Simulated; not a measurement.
# Cs2Gd2S4, r2SCAN: a self-consistent calculation at fixed positions

Program: an electronic-structure code (development build), plane waves with its own PAW datasets. The cell matches entry 4004081 of the Crystallography Open Database, at 0.973 times its volume per atom.

## Input

Lengths are in Å, energies in eV and positions fractional. Keys for the starting density, mixing and convergence are left out.

```yaml
crystal:
  lattice:
    - [2.03996934, -1.17778199, 15.88199699]
    - [-2.03996934, 1.17777208, 7.9409985]
    - [2.03996934, 3.53332615, 0.0]
  atoms:
    - { symbol: Cs, position: [0.0, 0.0, 0.0] }
    - { symbol: Cs, position: [0.5, 0.0, 0.5] }
    - { symbol: Gd, position: [0.0, 0.5, 0.5], spin: 7.0 }
    - { symbol: Gd, position: [0.5, 0.5, 0.0], spin: -7.0 }
    - { symbol: S, position: [0.2336, 0.2336, 0.0] }
    - { symbol: S, position: [0.7336, 0.2336, 0.5] }
    - { symbol: S, position: [0.2664, 0.7664, 0.5] }
    - { symbol: S, position: [0.7664, 0.7664, 0.0] }
kpoints:
  mp_grid: { grid: [3, 5, 5], shift: [0.5, 0.0, 0.5] }
magnetization:
  spin_polarized: true
scf:
  occupations: { method: fermi_dirac, width: 0.0121 }
hamiltonian:
  pseudopotentials: { kind: paw }
  xc: r2scan
basis:
  ecutwfc: 500
```

## Result

- Free energy: -33704.1185 eV per cell, -4213.0148 eV per atom (its zero depends on the PAW datasets)
- Energy extrapolated to zero smearing: -33704.1185 eV per cell
- Valence electrons: 78
- k-points at the start of the run: 24
- Spin: collinear
- Total spin moment of the cell: about 0.0 μB

Electrons near each atom are the smooth valence density's integral over a sphere (radii in Å: Cs 1.40, Gd 1.40, S 1.32). The spheres may overlap, only waves up to 11 Å⁻¹ are summed, and the values aren't ionic charges. The spin moments are the program's own, from other spheres that don't overlap.

| Atom | Electrons | Spin moment, μB |
|---|---|---|
| Cs 1 | 6.73 | 0.00 |
| Cs 2 | 6.73 | 0.00 |
| Gd 3 | 15.56 | 6.98 |
| Gd 4 | 15.56 | -6.98 |
| S 5 | 5.39 | -0.01 |
| S 6 | 5.39 | 0.01 |
| S 7 | 5.39 | 0.01 |
| S 8 | 5.39 | -0.01 |

Long-wave Fourier components of the smooth valence density, as its integral over the cell times exp(-iG·r), in electrons:

| h k l | d, Å | Re | Im |
|---|---|---|---|
| 2 1 0 | 7.941 | -24.2 | 0.00 |
| 4 2 0 | 3.970 | 21.6 | 0.00 |
| 0 1 0 | 3.495 | -13.9 | 0.00 |
| 1 0 1 | 3.495 | -13.9 | 0.00 |
| 1 0 -1 | 3.495 | -13.9 | 0.00 |
| 2 0 0 | 3.387 | 17.4 | 0.00 |
| 1 1 1 | 3.387 | 17.4 | 0.00 |
| 1 1 -1 | 3.387 | 17.4 | 0.00 |
| 2 2 0 | 3.039 | 37.3 | 0.00 |
| 3 1 1 | 3.039 | 37.3 | 0.00 |
| 3 1 -1 | 3.039 | 37.3 | 0.00 |
| 4 1 0 | 2.838 | -9.67 | 0.00 |
| 3 2 1 | 2.838 | -9.67 | 0.00 |
| 3 2 -1 | 2.838 | -9.67 | 0.00 |

This state isn't known to be the ground state.
